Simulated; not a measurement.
# Mg4Li4N4, PBE: a self-consistent calculation at fixed positions

Program: an electronic-structure code (development build), plane waves with its own PAW datasets. The cell is a slab in vacuum. It was generated, and needn't be a real material.

## Input

Lengths are in Å, energies in eV and positions fractional. Keys for the starting density, mixing and convergence are left out.

```yaml
crystal:
  lattice:
    - [5.129399, 0.0, 0.0]
    - [0.205999, -7.120661, 0.0]
    - [0.0, 0.0, 15.773177]
  atoms:
    - { symbol: Mg, position: [0.982814, 0.139833, 0.054993] }
    - { symbol: Mg, position: [0.481535, 0.349915, 0.164439] }
    - { symbol: Mg, position: [0.52465, 0.646557, 0.055317] }
    - { symbol: Mg, position: [0.024813, 0.857859, 0.167155] }
    - { symbol: Li, position: [0.464735, 0.092262, 0.056958] }
    - { symbol: Li, position: [0.973412, 0.405395, 0.165481] }
    - { symbol: Li, position: [0.030932, 0.592004, 0.054092] }
    - { symbol: Li, position: [0.538697, 0.906247, 0.164085] }
    - { symbol: "N", position: [0.739298, 0.379547, 0.056507] }
    - { symbol: "N", position: [0.245614, 0.125825, 0.161791] }
    - { symbol: "N", position: [0.770397, 0.87757, 0.055404] }
    - { symbol: "N", position: [0.266998, 0.625832, 0.165014] }
kpoints:
  mp_grid: { grid: [4, 3, 1], shift: [0.0, 0.5, 0.0] }
magnetization:
  spin_polarized: false
scf:
  occupations: { method: fermi_dirac }
  lower_state_search: "off"
hamiltonian:
  pseudopotentials: { kind: paw }
  xc: pbe
basis:
  ecutwfc: 420
```

## Result

- Free energy: -10050.9924 eV per cell, -837.5827 eV per atom (its zero depends on the PAW datasets)
- Energy extrapolated to zero smearing: -10050.9874 eV per cell
- Valence electrons: 72
- k-points at the start of the run: 7
- Spin: not polarised

Electrons near each atom are the smooth valence density's integral over a sphere (radii in Å: Mg 1.40, Li 1.40, N 1.02). The spheres may overlap, only waves up to 11 Å⁻¹ are summed, and the values aren't ionic charges.

| Atom | Electrons |
|---|---|
| Mg 1 | 9.28 |
| Mg 2 | 9.31 |
| Mg 3 | 9.26 |
| Mg 4 | 9.27 |
| Li 5 | 3.14 |
| Li 6 | 3.01 |
| Li 7 | 3.01 |
| Li 8 | 3.08 |
| N 9 | 4.71 |
| N 10 | 4.73 |
| N 11 | 4.70 |
| N 12 | 4.70 |

Long-wave Fourier components of the smooth valence density, as its integral over the cell times exp(-iG·r), in electrons:

| h k l | d, Å | Re | Im |
|---|---|---|---|
| 0 0 1 | 15.773 | 51.4 | -42.6 |
| 0 0 2 | 7.887 | 9.69 | -51.4 |
| 0 1 0 | 7.121 | 0.60 | 0.00 |
| 0 1 1 | 6.490 | 0.33 | -0.42 |
| 0 1 -1 | 6.490 | 0.49 | 0.35 |
| 0 1 2 | 5.285 | -0.27 | -0.40 |
| 0 1 -2 | 5.285 | 0.30 | 0.51 |
| 0 0 3 | 5.258 | -15.8 | -28.5 |
| 1 0 0 | 5.127 | -0.04 | -0.11 |
| 1 0 1 | 4.876 | -5.76 | 4.84 |
| 1 0 -1 | 4.876 | 5.80 | 4.44 |
| 1 0 2 | 4.299 | -2.32 | 13.2 |
| 1 0 -2 | 4.299 | 2.82 | 12.6 |
| 0 1 3 | 4.230 | -0.54 | 0.24 |

This state isn't known to be the ground state.
